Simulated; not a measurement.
# As8Zn8, PBE: a self-consistent calculation at fixed positions

Program: an electronic-structure code (development build), plane waves with its own PAW datasets. The cell is disordered. It was generated, and needn't be a real material.

## Input

Lengths are in Å, energies in eV and positions fractional. Keys for the starting density, mixing and convergence are left out.

```yaml
crystal:
  lattice:
    - [6.728566, -0.612566, -0.259587]
    - [-1.055777, 6.620802, 0.679435]
    - [0.667136, 0.899929, 8.037224]
  atoms:
    - { symbol: As, position: [0.75222, 0.195458, 0.625402] }
    - { symbol: As, position: [0.906242, 0.748326, 0.136724] }
    - { symbol: As, position: [0.233376, 0.055016, 0.217912] }
    - { symbol: As, position: [0.511189, 0.816322, 0.137095] }
    - { symbol: As, position: [0.68365, 0.789428, 0.826184] }
    - { symbol: As, position: [0.027475, 0.107215, 0.87343] }
    - { symbol: As, position: [0.165315, 0.156757, 0.532303] }
    - { symbol: As, position: [0.277588, 0.457107, 0.014455] }
    - { symbol: Zn, position: [0.590246, 0.853046, 0.471681] }
    - { symbol: Zn, position: [0.884594, 0.207815, 0.271978] }
    - { symbol: Zn, position: [0.550326, 0.44488, 0.40249] }
    - { symbol: Zn, position: [0.16585, 0.562419, 0.351791] }
    - { symbol: Zn, position: [0.474326, 0.174792, 0.902578] }
    - { symbol: Zn, position: [0.866799, 0.438371, 0.938971] }
    - { symbol: Zn, position: [0.288946, 0.824117, 0.737495] }
    - { symbol: Zn, position: [0.888379, 0.635941, 0.590174] }
kpoints:
  mp_grid: { grid: [3, 3, 3], shift: [0.0, 0.5, 0.0] }
magnetization:
  spin_polarized: false
scf:
  occupations: { method: fermi_dirac }
  lower_state_search: "off"
hamiltonian:
  pseudopotentials: { kind: paw }
  xc: pbe
basis:
  ecutwfc: 420
```

## Result

- Free energy: -65396.2426 eV per cell, -4087.2652 eV per atom (its zero depends on the PAW datasets)
- Energy extrapolated to zero smearing: -65396.1207 eV per cell
- Valence electrons: 216
- k-points at the start of the run: 14
- Spin: not polarised

Electrons near each atom are the smooth valence density's integral over a sphere (radii in Å: As 1.40, Zn 1.40). The spheres may overlap, only waves up to 11 Å⁻¹ are summed, and the values aren't ionic charges.

| Atom | Electrons |
|---|---|
| As 1 | 13.78 |
| As 2 | 13.74 |
| As 3 | 13.75 |
| As 4 | 13.79 |
| As 5 | 13.76 |
| As 6 | 13.78 |
| As 7 | 13.75 |
| As 8 | 13.74 |
| Zn 9 | 10.99 |
| Zn 10 | 10.94 |
| Zn 11 | 10.92 |
| Zn 12 | 10.98 |
| Zn 13 | 11.00 |
| Zn 14 | 10.98 |
| Zn 15 | 10.94 |
| Zn 16 | 10.98 |

Long-wave Fourier components of the smooth valence density, as its integral over the cell times exp(-iG·r), in electrons:

| h k l | d, Å | Re | Im |
|---|---|---|---|
| 0 0 1 | 7.928 | 8.35 | -1.73 |
| 1 0 0 | 6.524 | 8.07 | 3.48 |
| 0 1 0 | 6.380 | 12.6 | 1.12 |
| 0 1 1 | 5.579 | 4.94 | 15.9 |
| 1 -1 0 | 5.304 | 7.51 | 11.8 |
| 1 0 1 | 5.267 | -15.6 | -6.97 |
| 1 0 -1 | 4.836 | 16.6 | -7.02 |
| 1 -1 -1 | 4.639 | 1.86 | 7.69 |
| 0 1 -1 | 4.526 | -5.69 | -3.54 |
| 1 -1 1 | 4.209 | 9.53 | -3.52 |
| 1 1 0 | 4.063 | -17.8 | -22.9 |
| 0 0 2 | 3.964 | 6.00 | 4.75 |
| 1 1 1 | 3.929 | -8.45 | 5.77 |
| 0 1 2 | 3.739 | -5.91 | -27.3 |

This state isn't known to be the ground state.
